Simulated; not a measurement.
# Cu4O8Rb4, PBE +U: a self-consistent calculation at fixed positions

Program: an electronic-structure code (development build), plane waves with its own PAW datasets. The cell matches entry 1527506 of the Crystallography Open Database, at 0.969 times its volume per atom.

## Input

Lengths are in Å, energies in eV and positions fractional. Keys for the starting density, mixing and convergence are left out.

```yaml
crystal:
  lattice:
    - [2.36538933, 5.94811292, -5.37408538]
    - [2.36538933, -5.94811292, 0.0]
    - [2.36538933, 5.94811292, 5.37408538]
  atoms:
    - { symbol: Cu, position: [0.375, 0.0, 0.625] }
    - { symbol: Cu, position: [0.875, 0.0, 0.125] }
    - { symbol: Cu, position: [0.125, 0.0, 0.875] }
    - { symbol: Cu, position: [0.625, 0.0, 0.375] }
    - { symbol: O, position: [0.052, 0.896, 0.052] }
    - { symbol: O, position: [0.552, 0.896, 0.552] }
    - { symbol: O, position: [0.198, 0.104, 0.698] }
    - { symbol: O, position: [0.698, 0.104, 0.198] }
    - { symbol: O, position: [0.448, 0.104, 0.448] }
    - { symbol: O, position: [0.948, 0.104, 0.948] }
    - { symbol: O, position: [0.302, 0.896, 0.802] }
    - { symbol: O, position: [0.802, 0.896, 0.302] }
    - { symbol: Rb, position: [0.029, 0.692, 0.279] }
    - { symbol: Rb, position: [0.529, 0.692, 0.779] }
    - { symbol: Rb, position: [0.471, 0.308, 0.221] }
    - { symbol: Rb, position: [0.971, 0.308, 0.721] }
kpoints:
  mp_grid: { grid: [3, 4, 3], shift: [0.0, 0.0, 0.0] }
magnetization:
  spin_polarized: true
scf:
  occupations: { method: fermi_dirac }
hamiltonian:
  pseudopotentials: { kind: paw }
  xc: pbe
  hubbard:
    projectors: all-electron-ortho-atomic
    sites: [{ species: Cu, l: d, u_eff: 2.06 }]
basis:
  ecutwfc: 420
```

## Result

- Free energy: -44103.3258 eV per cell, -2756.4579 eV per atom (its zero depends on the PAW datasets)
- Energy extrapolated to zero smearing: -44103.3231 eV per cell
- Valence electrons: 160
- k-points at the start of the run: 14
- Spin: collinear, with every site's spin moment under 0.01 μB

Electrons near each atom are the smooth valence density's integral over a sphere (radii in Å: Cu 1.40, O 0.95, Rb 1.40). The spheres may overlap, only waves up to 11 Å⁻¹ are summed, and the values aren't ionic charges.

| Atom | Electrons |
|---|---|
| Cu 1 | 19.96 |
| Cu 2 | 19.96 |
| Cu 3 | 19.96 |
| Cu 4 | 19.96 |
| O 5 | 5.63 |
| O 6 | 5.63 |
| O 7 | 5.63 |
| O 8 | 5.63 |
| O 9 | 5.63 |
| O 10 | 5.63 |
| O 11 | 5.63 |
| O 12 | 5.63 |
| Rb 13 | 7.49 |
| Rb 14 | 7.49 |
| Rb 15 | 7.49 |
| Rb 16 | 7.49 |

Long-wave Fourier components of the smooth valence density, as its integral over the cell times exp(-iG·r), in electrons:

| h k l | d, Å | Re | Im |
|---|---|---|---|
| 1 -1 1 | 5.948 | 60.3 | 0.00 |
| 0 1 0 | 4.396 | 91.0 | 0.00 |
| 1 0 1 | 4.396 | 91.0 | 0.00 |
| 0 1 -2 | 3.988 | 15.0 | 0.00 |
| 2 -1 0 | 3.988 | -15.0 | 0.00 |
| 0 0 2 | 3.403 | -18.2 | 0.00 |
| 1 1 -1 | 3.403 | -18.2 | 0.00 |
| 1 -1 -1 | 3.403 | 18.2 | 0.00 |
| 2 0 0 | 3.403 | 18.2 | 0.00 |
| 1 -2 1 | 3.039 | 59.1 | 0.00 |
| 2 -1 2 | 3.039 | 59.1 | 0.00 |
| 2 -2 2 | 2.974 | 27.9 | 0.00 |
| 2 0 -2 | 2.687 | -35.5 | 0.00 |
| 0 2 -2 | 2.645 | 6.47 | 0.00 |

This state isn't known to be the ground state.
